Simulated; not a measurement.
# Zn8Sb8, a composed functional: a self-consistent calculation at fixed positions

Program: an electronic-structure code (development build), plane waves with its own PAW datasets. The cell is a slab in vacuum. It was generated, and needn't be a real material.

## Input

Lengths are in Å, energies in eV and positions fractional. Keys for the starting density, mixing and convergence are left out.

```yaml
crystal:
  lattice:
    - [10.592158, 0.0, 0.0]
    - [-0.016938, 8.09531, 0.0]
    - [0.0, 0.0, 21.31060814]
  atoms:
    - { symbol: Zn, position: [0.645642, 0.08826, 0.51090507] }
    - { symbol: Zn, position: [0.19642, 0.862979, 0.48570336] }
    - { symbol: Zn, position: [0.01173, 0.378784, 0.46086381] }
    - { symbol: Zn, position: [0.550058, 0.585568, 0.43021327] }
    - { symbol: Zn, position: [0.852291, 0.852295, 0.54261813] }
    - { symbol: Zn, position: [0.326738, 0.064713, 0.5686275] }
    - { symbol: Zn, position: [0.494968, 0.563447, 0.60113762] }
    - { symbol: Zn, position: [0.354488, 0.386284, 0.39886239] }
    - { symbol: Sb, position: [0.071859, 0.076916, 0.40616656] }
    - { symbol: Sb, position: [0.453138, 0.880021, 0.47480076] }
    - { symbol: Sb, position: [0.753704, 0.406899, 0.47096723] }
    - { symbol: Sb, position: [0.132243, 0.558862, 0.53891027] }
    - { symbol: Sb, position: [0.823626, 0.903532, 0.41059382] }
    - { symbol: Sb, position: [0.051747, 0.046211, 0.58700794] }
    - { symbol: Sb, position: [0.764097, 0.531531, 0.58747248] }
    - { symbol: Sb, position: [0.379633, 0.394018, 0.52412332] }
kpoints:
  mp_grid: { grid: [2, 3, 1], shift: [0.0, 0.0, 0.0] }
magnetization:
  spin_polarized: false
scf:
  occupations: { method: fermi_dirac }
  lower_state_search: "off"
hamiltonian:
  pseudopotentials: { kind: paw }
  xc: { exchange: { b88: 0.67, rpbe: 0.33 }, correlation: pbesol }
efield:
  axis: 3
  dipole_correction: true
  amplitude: -0.108
basis:
  ecutwfc: 420
```

## Result

- Free energy: -78741.1870 eV per cell, -4921.3242 eV per atom (its zero depends on the PAW datasets)
- Energy extrapolated to zero smearing: -78741.0198 eV per cell
- Valence electrons: 216
- k-points at the start of the run: 4
- Spin: not polarised

Electrons near each atom are the smooth valence density's integral over a sphere (radii in Å: Zn 1.40, Sb 1.40). The spheres may overlap, only waves up to 11 Å⁻¹ are summed, and the values aren't ionic charges.

| Atom | Electrons |
|---|---|
| Zn 1 | 10.91 |
| Zn 2 | 11.09 |
| Zn 3 | 11.11 |
| Zn 4 | 11.01 |
| Zn 5 | 10.98 |
| Zn 6 | 10.96 |
| Zn 7 | 11.04 |
| Zn 8 | 10.94 |
| Sb 9 | 12.96 |
| Sb 10 | 13.05 |
| Sb 11 | 13.09 |
| Sb 12 | 13.03 |
| Sb 13 | 12.92 |
| Sb 14 | 12.91 |
| Sb 15 | 13.04 |
| Sb 16 | 13.15 |

Long-wave Fourier components of the smooth valence density, as its integral over the cell times exp(-iG·r), in electrons:

| h k l | d, Å | Re | Im |
|---|---|---|---|
| 0 0 1 | 21.311 | -196 | 0.09 |
| 0 0 2 | 10.655 | 142 | -0.70 |
| 1 0 0 | 10.592 | 0.19 | -3.52 |
| 1 0 1 | 9.485 | 1.15 | 1.56 |
| 1 0 -1 | 9.485 | 0.07 | 5.35 |
| 0 1 0 | 8.095 | -4.66 | 0.71 |
| 0 1 1 | 7.568 | -0.12 | -7.18 |
| 0 1 -1 | 7.568 | 8.38 | 5.03 |
| 1 0 2 | 7.512 | -5.08 | -1.11 |
| 1 0 -2 | 7.512 | -0.29 | -5.50 |
| 0 0 3 | 7.104 | -75.3 | 1.89 |
| 0 1 2 | 6.446 | 3.74 | 10.5 |
| 0 1 -2 | 6.446 | -9.19 | -6.73 |
| 1 -1 0 | 6.438 | 39.4 | -3.96 |

This state isn't known to be the ground state.
